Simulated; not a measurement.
# NbF6Dy2, r2SCAN: a self-consistent calculation at fixed positions

Program: an electronic-structure code (development build), plane waves with its own PAW datasets. The cell is a known structure type with other elements put in, at an estimated volume. It was generated, and needn't be a real material.

## Input

Lengths are in Å, energies in eV and positions fractional. Keys for the starting density, mixing and convergence are left out.

```yaml
crystal:
  lattice:
    - [2.6990614, 4.67491026, 0.0]
    - [-2.6990614, 4.67491026, 0.0]
    - [0.0, 0.0, 5.02159966]
  atoms:
    - { symbol: Nb, position: [0.0, 0.0, 0.0] }
    - { symbol: F, position: [0.329, 0.671, 0.259] }
    - { symbol: F, position: [0.0, 0.329, 0.259] }
    - { symbol: F, position: [0.671, 0.0, 0.259] }
    - { symbol: F, position: [0.0, 0.671, 0.741] }
    - { symbol: F, position: [0.671, 0.329, 0.741] }
    - { symbol: F, position: [0.329, 0.0, 0.741] }
    - { symbol: Dy, position: [0.3333, 0.3334, 0.5] }
    - { symbol: Dy, position: [0.6667, 0.6666, 0.5] }
kpoints:
  mp_grid: { grid: [4, 4, 4], shift: [0.0, 0.0, 0.0] }
magnetization:
  spin_polarized: false
scf:
  occupations: { method: fermi_dirac, width: 0.0381 }
  lower_state_search: standard
hamiltonian:
  pseudopotentials: { kind: paw }
  xc: r2scan
basis:
  ecutwfc: 500
```

## Result

- Free energy: -30657.4733 eV per cell, -3406.3859 eV per atom (its zero depends on the PAW datasets)
- Energy extrapolated to zero smearing: -30657.4064 eV per cell
- Valence electrons: 95
- k-points at the start of the run: 24
- Spin: not polarised

Electrons near each atom are the smooth valence density's integral over a sphere (radii in Å: Nb 1.40, F 0.96, Dy 1.40). The spheres may overlap, only waves up to 11 Å⁻¹ are summed, and the values aren't ionic charges.

| Atom | Electrons |
|---|---|
| Nb 1 | 11.36 |
| F 2 | 6.81 |
| F 3 | 6.81 |
| F 4 | 6.81 |
| F 5 | 6.81 |
| F 6 | 6.81 |
| F 7 | 6.81 |
| Dy 8 | 18.35 |
| Dy 9 | 18.35 |

Long-wave Fourier components of the smooth valence density, as its integral over the cell times exp(-iG·r), in electrons:

| h k l | d, Å | Re | Im |
|---|---|---|---|
| 0 0 1 | 5.022 | -25.1 | 0.00 |
| 0 1 0 | 4.675 | -5.82 | 0.00 |
| 1 0 0 | 4.675 | -5.80 | 0.00 |
| 1 1 0 | 4.675 | -5.80 | 0.00 |
| 0 1 1 | 3.422 | 21.7 | 0.00 |
| 0 1 -1 | 3.422 | 21.7 | 0.00 |
| 1 0 1 | 3.422 | 21.7 | 0.00 |
| 1 0 -1 | 3.422 | 21.7 | 0.00 |
| 1 1 1 | 3.422 | 21.7 | 0.00 |
| 1 1 -1 | 3.422 | 21.7 | 0.00 |
| 1 2 0 | 2.699 | 14.2 | 0.00 |
| 1 -1 0 | 2.699 | 14.2 | 0.00 |
| 2 1 0 | 2.699 | 14.2 | 0.00 |
| 0 0 2 | 2.511 | -1.37 | 0.00 |

This state isn't known to be the ground state.
